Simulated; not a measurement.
# YbBi, r2SCAN: a self-consistent calculation at fixed positions

Program: an electronic-structure code (development build), plane waves with its own PAW datasets. The cell is a known structure type with other elements put in, then strained and with its atoms displaced. It was generated, and needn't be a real material.

## Input

Lengths are in Å, energies in eV and positions fractional. Keys for the starting density, mixing and convergence are left out.

```yaml
crystal:
  lattice:
    - [0.011485, 3.064734, 3.080246]
    - [3.056635, 0.00669, 3.085041]
    - [3.071952, 3.084846, -0.008627]
  atoms:
    - { symbol: Yb, position: [0.984291, 0.005027, 0.982746] }
    - { symbol: Bi, position: [0.446458, 0.51843, 0.569706] }
kpoints:
  mp_grid: { grid: [5, 5, 5], shift: [0.5, 0.0, 0.0] }
magnetization:
  spin_polarized: false
scf:
  occupations: { method: fermi_dirac }
  lower_state_search: standard
hamiltonian:
  pseudopotentials: { kind: paw }
  xc: r2scan
basis:
  ecutwfc: 500
```

## Result

- Free energy: -26218.1651 eV per cell, -13109.0825 eV per atom (its zero depends on the PAW datasets)
- Energy extrapolated to zero smearing: -26218.0984 eV per cell
- Valence electrons: 39
- k-points at the start of the run: 63
- Spin: not polarised

Electrons near each atom are the smooth valence density's integral over a sphere (radii in Å: Yb 1.40, Bi 1.40). The spheres may overlap, only waves up to 11 Å⁻¹ are summed, and the values aren't ionic charges.

| Atom | Electrons |
|---|---|
| Yb 1 | 22.09 |
| Bi 2 | 13.16 |

Long-wave Fourier components of the smooth valence density, as its integral over the cell times exp(-iG·r), in electrons:

| h k l | d, Å | Re | Im |
|---|---|---|---|
| 0 0 1 | 3.564 | 9.33 | 5.96 |
| 1 1 1 | 3.551 | 8.49 | 5.17 |
| 0 1 0 | 3.541 | 8.60 | 0.52 |
| 1 0 0 | 3.534 | 8.99 | -1.33 |
| 1 1 0 | 3.087 | 24.6 | 2.91 |
| 1 0 1 | 3.071 | 24.4 | 2.59 |
| 0 1 1 | 3.058 | 23.4 | -2.99 |
| 0 1 -1 | 2.182 | 17.7 | -0.22 |
| 1 1 2 | 2.177 | 16.4 | 0.58 |
| 1 0 -1 | 2.174 | 16.5 | 3.37 |
| 2 1 1 | 2.172 | 17.4 | 4.10 |
| 1 2 1 | 2.171 | 17.5 | 0.22 |
| 1 -1 0 | 2.158 | 17.2 | 3.82 |
| 1 1 -1 | 1.863 | 8.10 | -2.76 |

This state isn't known to be the ground state.
